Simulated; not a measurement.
# Mn2Ti4S8, PBEsol: a self-consistent calculation at fixed positions

Program: an electronic-structure code (development build), plane waves with its own PAW datasets. The cell is a known structure type with other elements put in, at an estimated volume. It was generated, and needn't be a real material.

## Input

Lengths are in Å, energies in eV and positions fractional. Keys for the starting density, mixing and convergence are left out.

```yaml
crystal:
  lattice:
    - [0.0, 4.96032883, 4.96032883]
    - [4.96032883, 0.0, 4.96032883]
    - [4.96032883, 4.96032883, 0.0]
  atoms:
    - { symbol: Mn, position: [0.125, 0.125, 0.125] }
    - { symbol: Mn, position: [0.875, 0.875, 0.875] }
    - { symbol: Ti, position: [0.5, 0.5, 0.5] }
    - { symbol: Ti, position: [0.0, 0.5, 0.5] }
    - { symbol: Ti, position: [0.5, 0.5, 0.0] }
    - { symbol: Ti, position: [0.5, 0.0, 0.5] }
    - { symbol: S, position: [0.25525, 0.25525, 0.25525] }
    - { symbol: S, position: [0.26575, 0.74475, 0.74475] }
    - { symbol: S, position: [0.25525, 0.25525, 0.73425] }
    - { symbol: S, position: [0.74475, 0.26575, 0.74475] }
    - { symbol: S, position: [0.73425, 0.25525, 0.25525] }
    - { symbol: S, position: [0.74475, 0.74475, 0.74475] }
    - { symbol: S, position: [0.25525, 0.73425, 0.25525] }
    - { symbol: S, position: [0.74475, 0.74475, 0.26575] }
kpoints:
  mp_grid: { grid: [3, 3, 3], shift: [0.0, 0.0, 0.0] }
magnetization:
  spin_polarized: false
scf:
  occupations: { method: methfessel_paxton, width: 0.0106 }
  lower_state_search: "off"
hamiltonian:
  pseudopotentials: { kind: paw }
  xc: pbesol
basis:
  ecutwfc: 420
```

## Result

- Free energy: -24726.1598 eV per cell, -1766.1543 eV per atom (its zero depends on the PAW datasets)
- Energy extrapolated to zero smearing: -24726.1598 eV per cell
- Valence electrons: 126
- k-points at the start of the run: 4
- Spin: not polarised

Electrons near each atom are the smooth valence density's integral over a sphere (radii in Å: Mn 1.40, Ti 1.40, S 1.32). The spheres may overlap, only waves up to 11 Å⁻¹ are summed, and the values aren't ionic charges.

| Atom | Electrons |
|---|---|
| Mn 1 | 14.81 |
| Mn 2 | 14.81 |
| Ti 3 | 11.13 |
| Ti 4 | 11.13 |
| Ti 5 | 11.13 |
| Ti 6 | 11.13 |
| S 7 | 5.54 |
| S 8 | 5.54 |
| S 9 | 5.54 |
| S 10 | 5.54 |
| S 11 | 5.54 |
| S 12 | 5.54 |
| S 13 | 5.54 |
| S 14 | 5.54 |

Long-wave Fourier components of the smooth valence density, as its integral over the cell times exp(-iG·r), in electrons:

| h k l | d, Å | Re | Im |
|---|---|---|---|
| 0 0 1 | 5.728 | -3.34 | 0.00 |
| 0 1 0 | 5.728 | -3.34 | 0.00 |
| 1 0 0 | 5.728 | -3.34 | 0.00 |
| 1 1 1 | 5.728 | 3.34 | 0.00 |
| 1 2 1 | 3.507 | -22.7 | 0.00 |
| 2 1 1 | 3.507 | -22.7 | 0.00 |
| 0 1 -1 | 3.507 | 22.7 | 0.00 |
| 1 0 -1 | 3.507 | 22.7 | 0.00 |
| 1 1 2 | 3.507 | -22.7 | 0.00 |
| 1 -1 0 | 3.507 | 22.7 | 0.00 |
| 0 1 2 | 2.991 | -28.8 | 0.00 |
| 0 2 1 | 2.991 | -28.8 | 0.00 |
| 1 0 2 | 2.991 | -28.8 | 0.00 |
| 1 1 -1 | 2.991 | 28.8 | 0.00 |

This state isn't known to be the ground state.
